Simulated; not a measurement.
# BaYCo2Br5, PBE: a self-consistent calculation at fixed positions

Program: an electronic-structure code (development build), plane waves with its own PAW datasets. The cell is a known structure type with other elements put in, then strained and with its atoms displaced. It was generated, and needn't be a real material.

## Input

Lengths are in Å, energies in eV and positions fractional. Keys for the starting density, mixing and convergence are left out.

```yaml
crystal:
  lattice:
    - [4.769195, 0.079745, 0.130052]
    - [0.079745, 4.900402, 0.045445]
    - [0.250679, 0.087596, 9.577641]
  atoms:
    - { symbol: Ba, position: [0.987224, 0.951436, 0.007279] }
    - { symbol: "Y", position: [0.992915, 0.076162, 0.486195] }
    - { symbol: Co, position: [0.505946, 0.47222, 0.251064] }
    - { symbol: Co, position: [0.487147, 0.499235, 0.745318] }
    - { symbol: Br, position: [0.472984, 0.522839, 0.98448] }
    - { symbol: Br, position: [0.002491, 0.461137, 0.329167] }
    - { symbol: Br, position: [0.505347, 0.046217, 0.298338] }
    - { symbol: Br, position: [0.018777, 0.504832, 0.682106] }
    - { symbol: Br, position: [0.507688, 0.986728, 0.691916] }
kpoints:
  mp_grid: { grid: [4, 4, 2], shift: [0.0, 0.0, 0.0] }
magnetization:
  spin_polarized: false
scf:
  occupations: { method: fermi_dirac, width: 0.0205 }
  lower_state_search: "off"
hamiltonian:
  pseudopotentials: { kind: paw }
  xc: pbe
basis:
  ecutwfc: 420
```

## Result

- Free energy: -33970.5280 eV per cell, -3774.5031 eV per atom (its zero depends on the PAW datasets)
- Energy extrapolated to zero smearing: -33970.5231 eV per cell
- Valence electrons: 90
- k-points at the start of the run: 20
- Spin: not polarised

Electrons near each atom are the smooth valence density's integral over a sphere (radii in Å: Ba 1.40, Y 1.40, Co 1.39, Br 1.40). The spheres may overlap, only waves up to 11 Å⁻¹ are summed, and the values aren't ionic charges.

| Atom | Electrons |
|---|---|
| Ba 1 | 7.32 |
| Y 2 | 8.97 |
| Co 3 | 16.81 |
| Co 4 | 16.77 |
| Br 5 | 6.25 |
| Br 6 | 6.38 |
| Br 7 | 6.38 |
| Br 8 | 6.24 |
| Br 9 | 6.20 |

Long-wave Fourier components of the smooth valence density, as its integral over the cell times exp(-iG·r), in electrons:

| h k l | d, Å | Re | Im |
|---|---|---|---|
| 0 0 1 | 9.566 | -5.40 | -0.56 |
| 0 1 0 | 4.898 | -22.2 | -5.83 |
| 0 0 2 | 4.783 | -25.1 | 0.96 |
| 1 0 0 | 4.762 | -21.1 | -0.89 |
| 0 1 1 | 4.390 | -9.54 | 4.90 |
| 1 0 1 | 4.356 | -4.48 | -1.56 |
| 0 1 -1 | 4.330 | 1.48 | 8.14 |
| 1 0 -1 | 4.176 | -8.76 | 0.54 |
| 1 1 0 | 3.471 | 25.9 | 2.84 |
| 1 0 2 | 3.468 | 34.9 | 1.93 |
| 0 1 2 | 3.452 | 33.5 | 2.35 |
| 0 1 -2 | 3.393 | 29.0 | 2.60 |
| 1 -1 0 | 3.361 | 25.2 | 2.18 |
| 1 1 1 | 3.317 | 6.97 | 3.44 |

This state isn't known to be the ground state.
